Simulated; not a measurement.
# Rb2Cu6V2, PBE: a self-consistent calculation at fixed positions

Program: an electronic-structure code (development build), plane waves with its own PAW datasets. The cell is disordered. It was generated, and needn't be a real material.

## Input

Lengths are in Å, energies in eV and positions fractional. Keys for the starting density, mixing and convergence are left out.

```yaml
crystal:
  lattice:
    - [5.281922, -1.280249, 0.751271]
    - [-1.277434, 6.422132, 0.090185]
    - [-0.802686, 0.32676, 6.146259]
  atoms:
    - { symbol: Rb, position: [0.050661, 0.871367, 0.147679] }
    - { symbol: Rb, position: [0.98727, 0.334395, 0.327682] }
    - { symbol: Cu, position: [0.224616, 0.634207, 0.697604] }
    - { symbol: Cu, position: [0.486932, 0.331018, 0.501652] }
    - { symbol: Cu, position: [0.78408, 0.33216, 0.824704] }
    - { symbol: Cu, position: [0.826618, 0.693245, 0.59536] }
    - { symbol: Cu, position: [0.658876, 0.936964, 0.76438] }
    - { symbol: Cu, position: [0.183141, 0.254465, 0.814687] }
    - { symbol: V, position: [0.540669, 0.852586, 0.37057] }
    - { symbol: V, position: [0.528163, 0.455559, 0.0926] }
kpoints:
  mp_grid: { grid: [4, 3, 3], shift: [0.0, 0.0, 0.5] }
magnetization:
  spin_polarized: false
scf:
  occupations: { method: fermi_dirac }
  lower_state_search: "off"
hamiltonian:
  pseudopotentials: { kind: paw }
  xc: pbe
basis:
  ecutwfc: 420
```

## Result

- Free energy: -52099.7157 eV per cell, -5209.9716 eV per atom (its zero depends on the PAW datasets)
- Energy extrapolated to zero smearing: -52099.4692 eV per cell
- Valence electrons: 158
- k-points at the start of the run: 19
- Spin: not polarised

Electrons near each atom are the smooth valence density's integral over a sphere (radii in Å: Rb 1.40, Cu 1.40, V 1.40). The spheres may overlap, only waves up to 11 Å⁻¹ are summed, and the values aren't ionic charges.

| Atom | Electrons |
|---|---|
| Rb 1 | 7.57 |
| Rb 2 | 7.58 |
| Cu 3 | 18.53 |
| Cu 4 | 18.45 |
| Cu 5 | 18.59 |
| Cu 6 | 18.53 |
| Cu 7 | 18.42 |
| Cu 8 | 18.48 |
| V 9 | 11.85 |
| V 10 | 11.81 |

Long-wave Fourier components of the smooth valence density, as its integral over the cell times exp(-iG·r), in electrons:

| h k l | d, Å | Re | Im |
|---|---|---|---|
| 0 0 1 | 6.177 | -18.9 | 49.9 |
| 0 1 0 | 5.930 | -22.2 | -6.87 |
| 1 0 0 | 4.988 | -13.6 | 15.4 |
| 1 -1 0 | 4.971 | 7.33 | 6.12 |
| 0 1 1 | 4.506 | 10.1 | -24.0 |
| 0 1 -1 | 4.081 | 0.73 | -12.0 |
| 1 0 1 | 3.959 | 6.21 | 5.73 |
| 1 -1 -1 | 3.956 | 12.8 | 18.8 |
| 1 0 -1 | 3.807 | 16.5 | -14.3 |
| 1 -1 1 | 3.794 | -17.3 | -3.37 |
| 1 1 0 | 3.215 | -10.4 | 13.4 |
| 1 -2 0 | 3.200 | 9.23 | 34.4 |
| 0 0 2 | 3.088 | -25.4 | 2.38 |
| 0 2 0 | 2.965 | -29.5 | 31.9 |

This state isn't known to be the ground state.
